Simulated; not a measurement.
# Co4Sb4, r2SCAN: a self-consistent calculation at fixed positions

Program: an electronic-structure code (development build), plane waves with its own PAW datasets. The cell is a known structure type with other elements put in, at an estimated volume. It was generated, and needn't be a real material.

## Input

Lengths are in Å, energies in eV and positions fractional. Keys for the starting density, mixing and convergence are left out.

```yaml
crystal:
  lattice:
    - [6.211074, 0.0, 0.0]
    - [0.0, 5.600444, 0.0]
    - [0.0, 0.0, 3.659549]
  atoms:
    - { symbol: Co, position: [0.25, 0.0, 0.25] }
    - { symbol: Co, position: [0.75, 0.0, 0.75] }
    - { symbol: Co, position: [0.75, 0.5, 0.75] }
    - { symbol: Co, position: [0.25, 0.5, 0.25] }
    - { symbol: Sb, position: [0.6, 0.25, 0.25] }
    - { symbol: Sb, position: [0.4, 0.75, 0.75] }
    - { symbol: Sb, position: [0.1, 0.25, 0.75] }
    - { symbol: Sb, position: [0.9, 0.75, 0.25] }
kpoints:
  mp_grid: { grid: [3, 3, 5], shift: [0.0, 0.5, 0.0] }
magnetization:
  spin_polarized: false
scf:
  occupations: { method: fermi_dirac }
  lower_state_search: "off"
hamiltonian:
  pseudopotentials: { kind: paw }
  xc: r2scan
basis:
  ecutwfc: 500
```

## Result

- Free energy: -46521.9591 eV per cell, -5815.2449 eV per atom (its zero depends on the PAW datasets)
- Energy extrapolated to zero smearing: -46521.8726 eV per cell
- Valence electrons: 128
- k-points at the start of the run: 12
- Spin: not polarised

Electrons near each atom are the smooth valence density's integral over a sphere (radii in Å: Co 1.39, Sb 1.40). The spheres may overlap, only waves up to 11 Å⁻¹ are summed, and the values aren't ionic charges.

| Atom | Electrons |
|---|---|
| Co 1 | 17.14 |
| Co 2 | 17.14 |
| Co 3 | 17.14 |
| Co 4 | 17.14 |
| Sb 5 | 13.43 |
| Sb 6 | 13.43 |
| Sb 7 | 13.43 |
| Sb 8 | 13.43 |

Long-wave Fourier components of the smooth valence density, as the integral over the cell of the density times exp(-iG·r), in electrons:

| h k l | d, Å | Re | Im |
|---|---|---|---|
| 1 0 1 | 3.153 | -30.3 | 0.00 |
| 1 0 -1 | 3.153 | 30.3 | 0.00 |
| 2 0 0 | 3.106 | -40.3 | 0.00 |
| 0 2 0 | 2.800 | 15.6 | 0.00 |
| 1 1 1 | 2.748 | 26.6 | 0.00 |
| 1 1 -1 | 2.748 | -26.6 | 0.00 |
| 1 -1 1 | 2.748 | -26.6 | 0.00 |
| 1 -1 -1 | 2.748 | 26.6 | 0.00 |
| 2 1 0 | 2.716 | -30.9 | 0.00 |
| 2 -1 0 | 2.716 | 30.9 | 0.00 |
| 1 2 1 | 2.094 | -54.3 | 0.00 |
| 1 2 -1 | 2.094 | 54.3 | 0.00 |
| 1 -2 1 | 2.094 | -54.3 | 0.00 |
| 1 -2 -1 | 2.094 | 54.3 | 0.00 |

This state isn't known to be the ground state. Spin polarisation was switched off, and a magnetic state may lie much lower.
